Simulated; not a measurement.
# Te3, PBE: a self-consistent calculation at fixed positions

Program: an electronic-structure code (development build), plane waves with its own PAW datasets. The cell matches entry 1533530 of the Crystallography Open Database, at 0.989 times its volume per atom.

## Input

Lengths are in Å, energies in eV and positions fractional. Keys for the starting density, mixing and convergence are left out.

```yaml
crystal:
  lattice:
    - [0.0, 4.725432, 0.0]
    - [4.21895, -2.362716, 0.0]
    - [-0.129983, 0.0, -3.943191]
  atoms:
    - { symbol: Te, position: [0.324, 0.648, 0.325] }
    - { symbol: Te, position: [0.676, 0.352, 0.675] }
    - { symbol: Te, position: [0.0, 0.0, 0.0] }
kpoints:
  mp_grid: { grid: [5, 4, 5], shift: [0.5, 0.5, 0.5] }
magnetization:
  spin_polarized: false
scf:
  occupations: { method: fermi_dirac }
  lower_state_search: "off"
hamiltonian:
  pseudopotentials: { kind: paw }
  xc: pbe
basis:
  ecutwfc: 420
```

## Result

- Free energy: -20939.1497 eV per cell, -6979.7166 eV per atom (its zero depends on the PAW datasets)
- Energy extrapolated to zero smearing: -20939.1238 eV per cell
- Valence electrons: 48
- k-points at the start of the run: 50
- Spin: not polarised

Electrons near each atom are the smooth valence density's integral over a sphere (radii in Å: Te 1.40). The spheres may overlap, only waves up to 11 Å⁻¹ are summed, and the values aren't ionic charges.

| Atom | Electrons |
|---|---|
| Te 1 | 14.05 |
| Te 2 | 14.05 |
| Te 3 | 14.05 |

Long-wave Fourier components of the smooth valence density, as its integral over the cell times exp(-iG·r), in electrons:

| h k l | d, Å | Re | Im |
|---|---|---|---|
| 0 1 0 | 4.217 | -2.30 | 0.00 |
| 1 0 0 | 4.122 | 1.20 | 0.00 |
| 1 -1 0 | 4.122 | 1.20 | 0.00 |
| 0 0 1 | 3.943 | 1.03 | 0.00 |
| 0 1 -1 | 2.929 | 1.04 | 0.00 |
| 1 0 -1 | 2.873 | 26.9 | 0.00 |
| 1 -1 1 | 2.873 | 26.9 | 0.00 |
| 0 1 1 | 2.834 | 26.3 | 0.00 |
| 1 0 1 | 2.827 | -1.64 | 0.00 |
| 1 -1 -1 | 2.827 | -1.64 | 0.00 |
| 1 1 0 | 2.416 | 22.4 | 0.00 |
| 1 -2 0 | 2.416 | 22.5 | 0.00 |
| 2 -1 0 | 2.363 | 22.1 | 0.00 |
| 0 2 0 | 2.108 | 2.78 | 0.00 |

This state isn't known to be the ground state.
